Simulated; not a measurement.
# Ga2CaAl2, r2SCAN: a self-consistent calculation at fixed positions

Program: an electronic-structure code (development build), plane waves with its own PAW datasets. The cell is a slab in vacuum. It was generated, and needn't be a real material.

## Input

Lengths are in Å, energies in eV and positions fractional. Keys for the starting density, mixing and convergence are left out.

```yaml
crystal:
  lattice:
    - [6.172032, 0.0, 0.0]
    - [0.014308, 6.192041, 0.0]
    - [0.0, 0.0, 15.251882]
  atoms:
    - { symbol: Ga, position: [0.228559, 0.294569, 0.048213] }
    - { symbol: Ga, position: [0.259397, 0.954329, 0.11871] }
    - { symbol: Ca, position: [0.766687, 0.127701, 0.085631] }
    - { symbol: Al, position: [0.9879, 0.64594, 0.086802] }
    - { symbol: Al, position: [0.498325, 0.626175, 0.082293] }
kpoints:
  mp_grid: { grid: [3, 3, 1], shift: [0.0, 0.5, 0.0] }
magnetization:
  spin_polarized: false
scf:
  occupations: { method: fermi_dirac }
  lower_state_search: "off"
hamiltonian:
  pseudopotentials: { kind: paw }
  xc: r2scan
basis:
  ecutwfc: 500
```

## Result

- Free energy: -10480.8687 eV per cell, -2096.1737 eV per atom (its zero depends on the PAW datasets)
- Energy extrapolated to zero smearing: -10480.8343 eV per cell
- Valence electrons: 42
- k-points at the start of the run: 5
- Spin: not polarised

Electrons near each atom are the smooth valence density's integral over a sphere (radii in Å: Ga 1.40, Ca 1.40, Al 1.40). The spheres may overlap, only waves up to 11 Å⁻¹ are summed, and the values aren't ionic charges.

| Atom | Electrons |
|---|---|
| Ga 1 | 11.97 |
| Ga 2 | 12.04 |
| Ca 3 | 8.31 |
| Al 4 | 1.81 |
| Al 5 | 1.80 |

Long-wave Fourier components of the smooth valence density, as its integral over the cell times exp(-iG·r), in electrons:

| h k l | d, Å | Re | Im |
|---|---|---|---|
| 0 0 1 | 15.252 | 34.7 | -20.3 |
| 0 0 2 | 7.626 | 17.4 | -30.9 |
| 0 1 0 | 6.192 | 11.1 | -10.8 |
| 1 0 0 | 6.172 | 1.76 | -15.3 |
| 0 1 1 | 5.737 | 5.15 | -18.9 |
| 0 1 -1 | 5.737 | 10.3 | -2.50 |
| 1 0 1 | 5.721 | -5.51 | -13.1 |
| 1 0 -1 | 5.721 | 8.89 | -12.1 |
| 0 0 3 | 5.084 | -0.46 | -28.9 |
| 0 1 2 | 4.807 | -5.83 | -21.6 |
| 0 1 -2 | 4.807 | 5.44 | 1.74 |
| 1 0 2 | 4.798 | -9.13 | -7.22 |
| 1 0 -2 | 4.798 | 12.1 | -5.35 |
| 1 1 0 | 4.376 | -2.67 | -4.61 |

This state isn't known to be the ground state.
